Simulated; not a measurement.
# Cl8Ba4, PBE: a self-consistent calculation at fixed positions

Program: an electronic-structure code (development build), plane waves with its own PAW datasets. The cell is a known structure type with other elements put in, then strained and with its atoms displaced. It was generated, and needn't be a real material.

## Input

Lengths are in Å, energies in eV and positions fractional. Keys for the starting density, mixing and convergence are left out.

```yaml
crystal:
  lattice:
    - [8.350401, -0.04145, -0.148971]
    - [-0.024641, 4.683841, -0.031526]
    - [-0.178574, -0.063569, 9.421269]
  atoms:
    - { symbol: Cl, position: [0.13545, 0.257595, 0.402007] }
    - { symbol: Cl, position: [0.352789, 0.747664, 0.905911] }
    - { symbol: Cl, position: [0.625503, 0.25549, 0.095827] }
    - { symbol: Cl, position: [0.8547, 0.689387, 0.573149] }
    - { symbol: Ba, position: [0.217698, 0.233218, 0.136919] }
    - { symbol: Ba, position: [0.262796, 0.650406, 0.655028] }
    - { symbol: Ba, position: [0.714222, 0.257563, 0.389237] }
    - { symbol: Ba, position: [0.771382, 0.746715, 0.879933] }
    - { symbol: Cl, position: [0.003465, 0.291422, 0.873872] }
    - { symbol: Cl, position: [0.449925, 0.79, 0.348731] }
    - { symbol: Cl, position: [0.551482, 0.258895, 0.650553] }
    - { symbol: Cl, position: [0.992189, 0.701909, 0.167354] }
kpoints:
  mp_grid: { grid: [2, 4, 2], shift: [0.5, 0.0, 0.5] }
magnetization:
  spin_polarized: false
scf:
  occupations: { method: fermi_dirac }
  lower_state_search: "off"
hamiltonian:
  pseudopotentials: { kind: paw }
  xc: pbe
basis:
  ecutwfc: 420
```

## Result

- Free energy: -32462.5329 eV per cell, -2705.2111 eV per atom (its zero depends on the PAW datasets)
- Energy extrapolated to zero smearing: -32462.5329 eV per cell
- Valence electrons: 96
- k-points at the start of the run: 8
- Spin: not polarised

Electrons near each atom are the smooth valence density's integral over a sphere (radii in Å: Cl 1.28, Ba 1.40). The spheres may overlap, only waves up to 11 Å⁻¹ are summed, and the values aren't ionic charges.

| Atom | Electrons |
|---|---|
| Cl 1 | 6.29 |
| Cl 2 | 6.33 |
| Cl 3 | 6.24 |
| Cl 4 | 6.26 |
| Ba 5 | 7.40 |
| Ba 6 | 7.42 |
| Ba 7 | 7.38 |
| Ba 8 | 7.32 |
| Cl 9 | 6.26 |
| Cl 10 | 6.21 |
| Cl 11 | 6.25 |
| Cl 12 | 6.24 |

Long-wave Fourier components of the smooth valence density, as the integral over the cell of the density times exp(-iG·r), in electrons:

| h k l | d, Å | Re | Im |
|---|---|---|---|
| 0 0 1 | 9.416 | 0.23 | -1.17 |
| 1 0 0 | 8.346 | 0.67 | -0.18 |
| 1 0 -1 | 6.363 | 6.39 | -0.73 |
| 1 0 1 | 6.134 | 1.86 | -2.89 |
| 0 0 2 | 4.708 | 1.23 | 1.85 |
| 0 1 0 | 4.683 | -7.87 | -1.74 |
| 0 1 -1 | 4.216 | 11.8 | 5.68 |
| 2 0 0 | 4.173 | -5.61 | -2.34 |
| 0 1 1 | 4.170 | -8.13 | -3.44 |
| 1 0 -2 | 4.167 | 4.42 | 4.11 |
| 1 -1 0 | 4.103 | -6.33 | -0.26 |
| 1 1 0 | 4.066 | -2.49 | 0.96 |
| 1 0 2 | 4.037 | -2.42 | 5.38 |
| 2 0 -1 | 3.868 | 10.9 | 3.30 |

This state isn't known to be the ground state.
